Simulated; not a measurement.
# Cu2O2CaP2, LDA +U with spin-orbit coupling: a self-consistent calculation at fixed positions

Program: an electronic-structure code (development build), plane waves with its own PAW datasets. The cell is a known structure type with other elements put in, at an estimated volume. It was generated, and needn't be a real material.

## Input

Lengths are in Å, energies in eV and positions fractional. Keys for the starting density, mixing and convergence are left out.

```yaml
crystal:
  lattice:
    - [2.579598, 4.467994, 0.0]
    - [-2.579598, 4.467994, 0.0]
    - [0.0, 0.0, 7.639197]
  atoms:
    - { symbol: Cu, position: [0.6667, 0.6666, 0.7], spin: 1, spin_axis: [0.0, 0.0, 1.0] }
    - { symbol: Cu, position: [0.3333, 0.3334, 0.3], spin: 1, spin_axis: [0.0, 0.0, 1.0] }
    - { symbol: O, position: [0.6667, 0.6666, 0.45] }
    - { symbol: O, position: [0.3333, 0.3334, 0.55] }
    - { symbol: Ca, position: [0.0, 0.0, 0.0] }
    - { symbol: P, position: [0.6667, 0.6666, 0.25] }
    - { symbol: P, position: [0.3333, 0.3334, 0.75] }
kpoints:
  mp_grid: { grid: [4, 4, 3], shift: [0.0, 0.0, 0.5] }
magnetization:
  noncollinear: true
  spin_orbit: true
scf:
  occupations: { method: fermi_dirac }
hamiltonian:
  pseudopotentials: { kind: paw_fr }
  xc: lda
  hubbard:
    projectors: all-electron-ortho-atomic
    sites: [{ species: Cu, l: d, u_eff: 1.37 }]
basis:
  ecutwfc: 420
```

## Result

- Free energy: -17442.1657 eV per cell, -2491.7380 eV per atom (its zero depends on the PAW datasets)
- Energy extrapolated to zero smearing: -17442.1060 eV per cell
- Valence electrons: 70
- k-points at the start of the run: 17
- Spin: spinor wavefunctions, with every site's spin moment under 0.01 μB

Electrons near each atom are the smooth valence density's integral over a sphere (radii in Å: Cu 1.40, O 0.95, Ca 1.40, P 1.39). The spheres may overlap, only waves up to 11 Å⁻¹ are summed, and the values aren't ionic charges.

| Atom | Electrons |
|---|---|
| Cu 1 | 18.28 |
| Cu 2 | 18.28 |
| O 3 | 5.82 |
| O 4 | 5.82 |
| Ca 5 | 8.24 |
| P 6 | 5.41 |
| P 7 | 5.41 |

Eigenvalues of the Hubbard occupation matrices (spin and orbital together):

- Cu 1 3d: 0.97 0.97 0.97 0.97 0.98 0.98 0.99 0.99 0.99 0.99
- Cu 2 3d: 0.97 0.97 0.97 0.97 0.98 0.98 0.99 0.99 0.99 0.99

Long-wave Fourier components of the smooth valence density, as its integral over the cell times exp(-iG·r), in electrons:

| h k l | d, Å | Re | Im |
|---|---|---|---|
| 0 0 1 | 7.639 | -13.4 | 0.00 |
| 0 1 0 | 4.468 | -17.9 | 0.00 |
| 1 0 0 | 4.468 | -17.8 | 0.00 |
| 1 1 0 | 4.468 | -17.8 | 0.00 |
| 0 1 1 | 3.857 | -3.04 | 0.00 |
| 0 1 -1 | 3.857 | 35.4 | 0.00 |
| 1 0 1 | 3.857 | -3.06 | 0.00 |
| 1 0 -1 | 3.857 | 35.4 | 0.00 |
| 1 1 1 | 3.857 | 35.4 | 0.00 |
| 1 1 -1 | 3.857 | -3.06 | 0.00 |
| 0 0 2 | 3.820 | -16.2 | 0.00 |
| 0 1 2 | 2.903 | 25.3 | 0.00 |
| 0 1 -2 | 2.903 | 4.91 | 0.00 |
| 1 0 2 | 2.903 | 25.3 | 0.00 |

This state isn't known to be the ground state.
